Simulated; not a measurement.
# RuIn, ωPBEh: a self-consistent calculation at fixed positions

Program: an electronic-structure code (development build), plane waves with its own PAW datasets. The cell is a known structure type with other elements put in, then strained and with its atoms displaced. It was generated, and needn't be a real material.

## Input

Lengths are in Å, energies in eV and positions fractional. Keys for the starting density, mixing and convergence are left out.

```yaml
crystal:
  lattice:
    - [3.265199, -0.008452, 0.008601]
    - [-0.008452, 3.262253, -0.018874]
    - [0.008601, -0.018874, 3.235207]
  atoms:
    - { symbol: Ru, position: [0.493569, 0.510098, 0.496494] }
    - { symbol: In, position: [0.998774, 0.02772, 0.998128] }
kpoints:
  mp_grid: { grid: [4, 4, 4], shift: [0, 0, 0] }
magnetization:
  spin_polarized: false
scf:
  occupations: { method: fermi_dirac }
hamiltonian:
  pseudopotentials: { kind: paw }
  xc: wpbeh
basis:
  ecutwfc: 420
```

## Result

The hybrid ran on the mesh above. Its free energy and density were then corrected to a 6×6×6 mesh, by adding the change that a PBE run showed between the two meshes.

- Free energy: -11477.1181 eV per cell, -5738.5591 eV per atom (its zero depends on the PAW datasets)
- Valence electrons: 29
- k-points at the start of the run: 36
- Spin: not polarised

Electrons near each atom are the smooth valence density's integral over a sphere (radii in Å: Ru 1.40, In 1.40). The spheres may overlap, only waves up to 11 Å⁻¹ are summed, and the values aren't ionic charges.

| Atom | Electrons |
|---|---|
| Ru 1 | 15.09 |
| In 2 | 11.63 |

Long-wave Fourier components of the smooth valence density, as its integral over the cell times exp(-iG·r), in electrons:

| h k l | d, Å | Re | Im |
|---|---|---|---|
| 1 0 0 | 3.265 | -2.31 | -0.36 |
| 0 1 0 | 3.262 | -2.42 | -0.75 |
| 0 0 1 | 3.235 | -2.30 | -0.13 |
| 1 -1 0 | 2.314 | 12.8 | 1.79 |
| 0 1 -1 | 2.310 | 12.8 | -1.67 |
| 1 0 1 | 2.304 | 12.9 | 0.56 |
| 1 1 0 | 2.302 | 12.8 | -1.11 |
| 1 0 -1 | 2.292 | 12.8 | 0.11 |
| 0 1 1 | 2.284 | 12.6 | -1.21 |
| 1 -1 1 | 1.893 | -0.90 | 0.18 |
| 1 1 -1 | 1.879 | -0.91 | -0.54 |
| 1 1 1 | 1.871 | -0.88 | -0.66 |
| 1 -1 -1 | 1.871 | -0.87 | 0.31 |
| 2 0 0 | 1.633 | 7.24 | 0.36 |

This state isn't known to be the ground state.
